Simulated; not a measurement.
# MnCa11S12, LDA +U: a self-consistent calculation at fixed positions

Program: an electronic-structure code (development build), plane waves with its own PAW datasets. The cell is a crystal's, with a point defect. It was generated, and needn't be a real material.

## Input

Lengths are in Å, energies in eV and positions fractional. Keys for the starting density, mixing and convergence are left out.

```yaml
crystal:
  lattice:
    - [0.0, 5.67729055, 5.67729055]
    - [5.67729055, 0.0, 5.67729055]
    - [8.51593582, 8.51593582, 0.0]
  atoms:
    - { symbol: Mn, position: [0.0, 0.0, 0.0], spin: 3.0 }
    - { symbol: Ca, position: [0.0, 0.0, 0.333333333] }
    - { symbol: Ca, position: [0.0, 0.0, 0.666666667] }
    - { symbol: Ca, position: [0.0, 0.5, 0.0] }
    - { symbol: Ca, position: [0.0, 0.5, 0.333333333] }
    - { symbol: Ca, position: [0.0, 0.5, 0.666666667] }
    - { symbol: Ca, position: [0.5, 0.0, 0.0] }
    - { symbol: Ca, position: [0.5, 0.0, 0.333333333] }
    - { symbol: Ca, position: [0.5, 0.0, 0.666666667] }
    - { symbol: Ca, position: [0.5, 0.5, 0.0] }
    - { symbol: Ca, position: [0.5, 0.5, 0.333333333] }
    - { symbol: Ca, position: [0.5, 0.5, 0.666666667] }
    - { symbol: S, position: [0.25, 0.25, 0.166666667] }
    - { symbol: S, position: [0.25, 0.25, 0.5] }
    - { symbol: S, position: [0.260392291, 0.260392291, 0.82640514] }
    - { symbol: S, position: [0.260392291, 0.739607709, 0.17359486] }
    - { symbol: S, position: [0.25, 0.75, 0.5] }
    - { symbol: S, position: [0.260392291, 0.739607709, 0.82640514] }
    - { symbol: S, position: [0.739607709, 0.260392291, 0.17359486] }
    - { symbol: S, position: [0.75, 0.25, 0.5] }
    - { symbol: S, position: [0.739607709, 0.260392291, 0.82640514] }
    - { symbol: S, position: [0.739607709, 0.739607709, 0.17359486] }
    - { symbol: S, position: [0.75, 0.75, 0.5] }
    - { symbol: S, position: [0.75, 0.75, 0.833333333] }
kpoints:
  mp_grid: { grid: [3, 3, 2], shift: [0.5, 0.5, 0.5] }
magnetization:
  spin_polarized: true
scf:
  occupations: { method: fermi_dirac, width: 0.0213 }
hamiltonian:
  pseudopotentials: { kind: paw }
  xc: lda
  hubbard:
    projectors: all-electron-ortho-atomic
    sites: [{ species: Mn, l: d, u_eff: 5.15 }]
basis:
  ecutwfc: 420
total_charge: 2
```

## Result

- Free energy: -33833.4786 eV per cell, -1409.7283 eV per atom (its zero depends on the PAW datasets)
- Energy extrapolated to zero smearing: -33833.4701 eV per cell
- Valence electrons: 195
- k-points at the start of the run: 6
- Spin: collinear
- Total spin moment of the cell: about 4.7 μB

Electrons near each atom are the smooth valence density's integral over a sphere (radii in Å: Mn 1.40, Ca 1.40, S 1.32). The spheres may overlap, only waves up to 11 Å⁻¹ are summed, and the values aren't ionic charges. The spin moments are the program's own, from other spheres that don't overlap.

| Atom | Electrons | Spin moment, μB |
|---|---|---|
| Mn 1 | 13.43 | 4.73 |
| Ca 2 | 8.46 | 0.00 |
| Ca 3 | 8.46 | 0.00 |
| Ca 4 | 8.45 | 0.00 |
| Ca 5 | 8.46 | 0.00 |
| Ca 6 | 8.46 | 0.00 |
| Ca 7 | 8.45 | 0.00 |
| Ca 8 | 8.46 | 0.00 |
| Ca 9 | 8.46 | 0.00 |
| Ca 10 | 8.45 | 0.00 |
| Ca 11 | 8.52 | 0.00 |
| Ca 12 | 8.52 | 0.00 |
| S 13 | 5.29 | 0.00 |
| S 14 | 5.29 | -0.01 |
| S 15 | 5.27 | -0.02 |
| S 16 | 5.27 | -0.02 |
| S 17 | 5.28 | -0.02 |
| S 18 | 5.27 | -0.02 |
| S 19 | 5.27 | -0.02 |
| S 20 | 5.28 | -0.02 |
| S 21 | 5.27 | -0.02 |
| S 22 | 5.27 | -0.02 |
| S 23 | 5.29 | -0.01 |
| S 24 | 5.29 | 0.00 |

Eigenvalues of the Hubbard occupation matrices (spin up; spin down):

- Mn 1 3d: 0.99 0.99 1.00 1.00 1.00; 0.01 0.01 0.01 0.06 0.06

Long-wave Fourier components of the smooth valence density, as its integral over the cell times exp(-iG·r), in electrons:

| h k l | d, Å | Re | Im |
|---|---|---|---|
| 0 0 1 | 9.833 | 3.69 | 0.00 |
| 1 1 1 | 6.953 | 3.39 | 0.00 |
| 0 1 0 | 6.556 | 2.94 | 0.00 |
| 1 0 0 | 6.556 | 2.94 | 0.00 |
| 0 1 1 | 6.556 | 4.23 | 0.00 |
| 1 0 1 | 6.556 | 4.23 | 0.00 |
| 1 1 0 | 5.677 | 5.04 | 0.00 |
| 1 1 2 | 5.677 | 3.14 | 0.00 |
| 0 0 2 | 4.917 | 2.91 | 0.00 |
| 0 1 -1 | 4.770 | 3.96 | 0.00 |
| 1 0 -1 | 4.770 | 3.96 | 0.00 |
| 0 1 2 | 4.770 | 5.48 | 0.00 |
| 1 0 2 | 4.770 | 5.48 | 0.00 |
| 1 -1 0 | 4.014 | 5.02 | 0.00 |

This state isn't known to be the ground state.
